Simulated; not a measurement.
# Pr2O4, PBE +U: a self-consistent calculation at fixed positions

Program: an electronic-structure code (development build), plane waves with its own PAW datasets. The cell is a known structure type with other elements put in, at an estimated volume. It was generated, and needn't be a real material.

## Input

Lengths are in Å, energies in eV and positions fractional. Keys for the starting density, mixing and convergence are left out.

```yaml
crystal:
  lattice:
    - [2.71639879, 2.71639879, 0.0]
    - [-2.71639879, 2.71639879, 0.0]
    - [0.0, 0.0, 5.43279759]
  atoms:
    - { symbol: Pr, position: [0.0, 0.0, 0.0], spin: 1.0 }
    - { symbol: Pr, position: [0.5, 0.5, 0.5], spin: 1.0 }
    - { symbol: O, position: [0.5, 0.0, 0.25] }
    - { symbol: O, position: [0.0, 0.5, 0.75] }
    - { symbol: O, position: [0.5, 0.0, 0.75] }
    - { symbol: O, position: [0.0, 0.5, 0.25] }
kpoints:
  mp_grid: { grid: [5, 5, 4], shift: [0.0, 0.0, 0.5] }
magnetization:
  spin_polarized: true
scf:
  occupations: { method: fermi_dirac }
hamiltonian:
  pseudopotentials: { kind: paw }
  xc: pbe
  hubbard:
    projectors: all-electron-ortho-atomic
    sites: [{ species: Pr, l: f, u_eff: 7.31 }]
basis:
  ecutwfc: 420
```

## Result

- Free energy: -16142.6519 eV per cell, -2690.4420 eV per atom (its zero depends on the PAW datasets)
- Energy extrapolated to zero smearing: -16142.5983 eV per cell
- Valence electrons: 50
- k-points at the start of the run: 50 (the crystal's symmetry wasn't imposed)
- Spin: collinear
- Total spin moment of the cell: about 2.0 μB

Electrons near each atom are the smooth valence density's integral over a sphere (radii in Å: Pr 1.40, O 0.95). The spheres may overlap, only waves up to 11 Å⁻¹ are summed, and the values aren't ionic charges. The spin moments are the program's own, from other spheres that don't overlap.

| Atom | Electrons | Spin moment, μB |
|---|---|---|
| Pr 1 | 10.45 | 1.47 |
| Pr 2 | 10.55 | 1.73 |
| O 3 | 5.67 | -0.34 |
| O 4 | 5.67 | -0.34 |
| O 5 | 5.67 | -0.34 |
| O 6 | 5.67 | -0.34 |

Long-wave Fourier components of the smooth valence density, as its integral over the cell times exp(-iG·r), in electrons:

| h k l | d, Å | Re | Im |
|---|---|---|---|
| 0 0 1 | 5.433 | -0.06 | 0.00 |
| 0 1 0 | 3.842 | -0.10 | 0.00 |
| 1 0 0 | 3.842 | -0.10 | 0.00 |
| 0 1 1 | 3.137 | 11.9 | 0.00 |
| 0 1 -1 | 3.137 | 11.9 | 0.00 |
| 1 0 1 | 3.137 | 11.9 | 0.00 |
| 1 0 -1 | 3.137 | 11.9 | 0.00 |
| 0 0 2 | 2.716 | -7.36 | 0.00 |
| 1 1 0 | 2.716 | -7.39 | 0.00 |
| 1 -1 0 | 2.716 | -7.39 | 0.00 |
| 1 1 1 | 2.430 | -0.10 | 0.00 |
| 1 1 -1 | 2.430 | -0.10 | 0.00 |
| 1 -1 1 | 2.430 | -0.10 | 0.00 |
| 1 -1 -1 | 2.430 | -0.10 | 0.00 |

This state isn't known to be the ground state. An open f shell has many self-consistent states, and a run often ends in a higher one.
